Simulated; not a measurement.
# Yb4Mg4Pd4, PBE +U: a self-consistent calculation at fixed positions

Program: an electronic-structure code (development build), plane waves with its own PAW datasets. The cell matches entry 1536953 of the Crystallography Open Database, at 0.983 times its volume per atom.

## Input

Lengths are in Å, energies in eV and positions fractional. Keys for the starting density, mixing and convergence are left out.

```yaml
crystal:
  lattice:
    - [7.25149017, 0.0, 0.0]
    - [0.0, 4.21827156, 0.0]
    - [0.0, 0.0, 8.45543239]
  atoms:
    - { symbol: Yb, position: [0.03129, 0.25, 0.67482], spin: 1.0 }
    - { symbol: Yb, position: [0.46871, 0.75, 0.17482], spin: 1.0 }
    - { symbol: Yb, position: [0.53129, 0.25, 0.82518], spin: 1.0 }
    - { symbol: Yb, position: [0.96871, 0.75, 0.32518], spin: 1.0 }
    - { symbol: Mg, position: [0.1393, 0.25, 0.0612] }
    - { symbol: Mg, position: [0.3607, 0.75, 0.5612] }
    - { symbol: Mg, position: [0.6393, 0.25, 0.4388] }
    - { symbol: Mg, position: [0.8607, 0.75, 0.9388] }
    - { symbol: Pd, position: [0.26713, 0.25, 0.37288], spin: 1.0 }
    - { symbol: Pd, position: [0.23287, 0.75, 0.87288], spin: 1.0 }
    - { symbol: Pd, position: [0.76713, 0.25, 0.12712], spin: 1.0 }
    - { symbol: Pd, position: [0.73287, 0.75, 0.62712], spin: 1.0 }
kpoints:
  mp_grid: { grid: [3, 4, 2], shift: [0.0, 0.0, 0.5] }
magnetization:
  spin_polarized: true
scf:
  occupations: { method: fermi_dirac }
  lower_state_search: "off"
hamiltonian:
  pseudopotentials: { kind: paw }
  xc: pbe
  hubbard:
    projectors: all-electron-ortho-atomic
    sites:
      - { species: Pd, l: d, u_eff: 2.92 }
      - { species: Yb, l: f, u_eff: 3.82 }
basis:
  ecutwfc: 420
```

## Result

- Free energy: -90770.6415 eV per cell, -7564.2201 eV per atom (its zero depends on the PAW datasets)
- Energy extrapolated to zero smearing: -90770.5339 eV per cell
- Valence electrons: 208
- k-points at the start of the run: 6
- Spin: collinear, with every site's spin moment under 0.01 μB

Electrons near each atom are the smooth valence density's integral over a sphere (radii in Å: Yb 1.40, Mg 1.40, Pd 1.40). The spheres may overlap, only waves up to 11 Å⁻¹ are summed, and the values aren't ionic charges.

| Atom | Electrons |
|---|---|
| Yb 1 | 22.10 |
| Yb 2 | 22.10 |
| Yb 3 | 22.10 |
| Yb 4 | 22.10 |
| Mg 5 | 9.07 |
| Mg 6 | 9.07 |
| Mg 7 | 9.07 |
| Mg 8 | 9.07 |
| Pd 9 | 17.40 |
| Pd 10 | 17.40 |
| Pd 11 | 17.40 |
| Pd 12 | 17.40 |

Long-wave Fourier components of the smooth valence density, as its integral over the cell times exp(-iG·r), in electrons:

| h k l | d, Å | Re | Im |
|---|---|---|---|
| 1 0 1 | 5.505 | -11.9 | 0.00 |
| 1 0 -1 | 5.505 | -11.9 | 0.00 |
| 0 0 2 | 4.228 | -23.6 | 0.00 |
| 0 1 1 | 3.775 | 15.1 | 0.00 |
| 0 1 -1 | 3.775 | -15.1 | 0.00 |
| 1 0 2 | 3.652 | 25.3 | 0.00 |
| 1 0 -2 | 3.652 | -25.3 | 0.00 |
| 2 0 0 | 3.626 | 9.55 | 0.00 |
| 1 1 1 | 3.348 | 20.3 | 0.00 |
| 1 1 -1 | 3.348 | 20.3 | 0.00 |
| 1 -1 1 | 3.348 | -20.3 | 0.00 |
| 1 -1 -1 | 3.348 | -20.3 | 0.00 |
| 2 0 1 | 3.332 | 20.6 | 0.00 |
| 2 0 -1 | 3.332 | -20.6 | 0.00 |

This state isn't known to be the ground state.
